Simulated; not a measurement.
# CeFe5, PBE: a self-consistent calculation at fixed positions

Program: an electronic-structure code (development build), plane waves with its own PAW datasets. The cell matches entry 1524975 of the Crystallography Open Database, at 0.975 times its volume per atom.

## Input

Lengths are in Å, energies in eV and positions fractional. Keys for the starting density, mixing and convergence are left out.

```yaml
crystal:
  lattice:
    - [2.409922, 4.174104, 0.0]
    - [-2.409922, 4.174104, 0.0]
    - [0.0, 0.0, 3.96695]
  atoms:
    - { symbol: Ce, position: [0.0, 0.0, 0.0] }
    - { symbol: Fe, position: [0.3333, 0.3334, 0.0] }
    - { symbol: Fe, position: [0.6666, 0.6667, 0.0] }
    - { symbol: Fe, position: [0.5, 0.5, 0.5] }
    - { symbol: Fe, position: [0.5, 0.0, 0.5] }
    - { symbol: Fe, position: [0.0, 0.5, 0.5] }
kpoints:
  mp_grid: { grid: [4, 4, 5], shift: [0.0, 0.0, 0.0] }
magnetization:
  spin_polarized: false
scf:
  occupations: { method: fermi_dirac }
  lower_state_search: "off"
hamiltonian:
  pseudopotentials: { kind: paw }
  xc: pbe
basis:
  ecutwfc: 420
```

## Result

- Free energy: -28977.1093 eV per cell, -4829.5182 eV per atom (its zero depends on the PAW datasets)
- Energy extrapolated to zero smearing: -28976.8554 eV per cell
- Valence electrons: 92
- k-points at the start of the run: 21
- Spin: not polarised

Electrons near each atom are the smooth valence density's integral over a sphere (radii in Å: Ce 1.40, Fe 1.40). The spheres may overlap, only waves up to 11 Å⁻¹ are summed, and the values aren't ionic charges.

| Atom | Electrons |
|---|---|
| Ce 1 | 9.58 |
| Fe 2 | 16.18 |
| Fe 3 | 16.18 |
| Fe 4 | 16.19 |
| Fe 5 | 16.19 |
| Fe 6 | 16.19 |

Long-wave Fourier components of the smooth valence density, as its integral over the cell times exp(-iG·r), in electrons:

| h k l | d, Å | Re | Im |
|---|---|---|---|
| 0 1 0 | 4.174 | -19.5 | 0.00 |
| 1 0 0 | 4.174 | -19.5 | 0.00 |
| 1 1 0 | 4.174 | -19.5 | 0.00 |
| 0 0 1 | 3.967 | -6.29 | 0.00 |
| 0 1 1 | 2.876 | 4.20 | 0.00 |
| 0 1 -1 | 2.876 | 4.20 | 0.00 |
| 1 0 1 | 2.876 | 4.20 | 0.00 |
| 1 0 -1 | 2.876 | 4.20 | 0.00 |
| 1 1 1 | 2.876 | 4.21 | 0.00 |
| 1 1 -1 | 2.876 | 4.21 | 0.00 |
| 1 -1 0 | 2.410 | 12.6 | 0.01 |
| 1 2 0 | 2.410 | 12.6 | -0.01 |
| 2 1 0 | 2.410 | 12.6 | 0.01 |
| 0 2 0 | 2.087 | 19.1 | 0.01 |

This state isn't known to be the ground state.
